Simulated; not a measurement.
# S7SrBe2B2, PBE: a self-consistent calculation at fixed positions

Program: an electronic-structure code (development build), plane waves with its own PAW datasets. The cell is a known structure type with other elements put in, then strained and with its atoms displaced. It was generated, and needn't be a real material.

## Input

Lengths are in Å, energies in eV and positions fractional. Keys for the starting density, mixing and convergence are left out.

```yaml
crystal:
  lattice:
    - [2.935617, 5.070554, 0.008253]
    - [-2.823727, 5.005954, 0.071995]
    - [-0.141004, -3.283451, 9.426009]
  atoms:
    - { symbol: S, position: [0.499356, 0.502058, 0.479387] }
    - { symbol: S, position: [0.298151, 0.97001, 0.774529] }
    - { symbol: S, position: [0.562701, 0.344196, 0.796523] }
    - { symbol: S, position: [0.95183, 0.540488, 0.792099] }
    - { symbol: S, position: [0.471485, 0.988924, 0.186845] }
    - { symbol: S, position: [0.021367, 0.724154, 0.227088] }
    - { symbol: S, position: [0.688153, 0.506787, 0.216779] }
    - { symbol: Sr, position: [0.994658, 0.995277, 0.985248] }
    - { symbol: Be, position: [0.592274, 0.605519, 0.720012] }
    - { symbol: Be, position: [0.442679, 0.414531, 0.291641] }
    - { symbol: B, position: [0.728646, 0.729273, 0.214503] }
    - { symbol: B, position: [0.279334, 0.246832, 0.788331] }
kpoints:
  mp_grid: { grid: [4, 4, 2], shift: [0.5, 0.0, 0.5] }
magnetization:
  spin_polarized: false
scf:
  occupations: { method: fermi_dirac }
  lower_state_search: "off"
hamiltonian:
  pseudopotentials: { kind: paw }
  xc: pbe
basis:
  ecutwfc: 420
```

## Result

- Free energy: -10355.6998 eV per cell, -862.9750 eV per atom (its zero depends on the PAW datasets)
- Energy extrapolated to zero smearing: -10355.5645 eV per cell
- Valence electrons: 62
- k-points at the start of the run: 16
- Spin: not polarised

Electrons near each atom are the smooth valence density's integral over a sphere (radii in Å: S 1.32, Sr 1.40, Be 1.31, B 1.15). The spheres may overlap, only waves up to 11 Å⁻¹ are summed, and the values aren't ionic charges.

| Atom | Electrons |
|---|---|
| S 1 | 5.30 |
| S 2 | 5.96 |
| S 3 | 5.50 |
| S 4 | 5.67 |
| S 5 | 5.89 |
| S 6 | 5.61 |
| S 7 | 6.03 |
| Sr 8 | 8.02 |
| Be 9 | 2.84 |
| Be 10 | 2.55 |
| B 11 | 5.00 |
| B 12 | 3.72 |

Long-wave Fourier components of the smooth valence density, as its integral over the cell times exp(-iG·r), in electrons:

| h k l | d, Å | Re | Im |
|---|---|---|---|
| 0 0 1 | 9.450 | 11.8 | 0.30 |
| 1 0 0 | 4.960 | -3.01 | 2.11 |
| 1 1 -1 | 4.945 | -2.73 | -1.46 |
| 0 1 0 | 4.899 | -2.73 | 3.58 |
| 1 0 -1 | 4.772 | 2.93 | -0.48 |
| 1 1 0 | 4.771 | 4.06 | -2.95 |
| 0 0 2 | 4.725 | -17.6 | 2.51 |
| 0 1 -1 | 4.635 | 1.76 | 0.01 |
| 0 1 1 | 4.111 | 18.2 | 0.65 |
| 1 0 1 | 4.090 | 15.0 | 2.03 |
| 1 1 -2 | 4.074 | 17.0 | -1.15 |
| 1 1 1 | 3.796 | 1.79 | 0.72 |
| 1 0 -2 | 3.792 | 2.82 | -2.66 |
| 0 1 -2 | 3.680 | 1.95 | -0.02 |

This state isn't known to be the ground state.
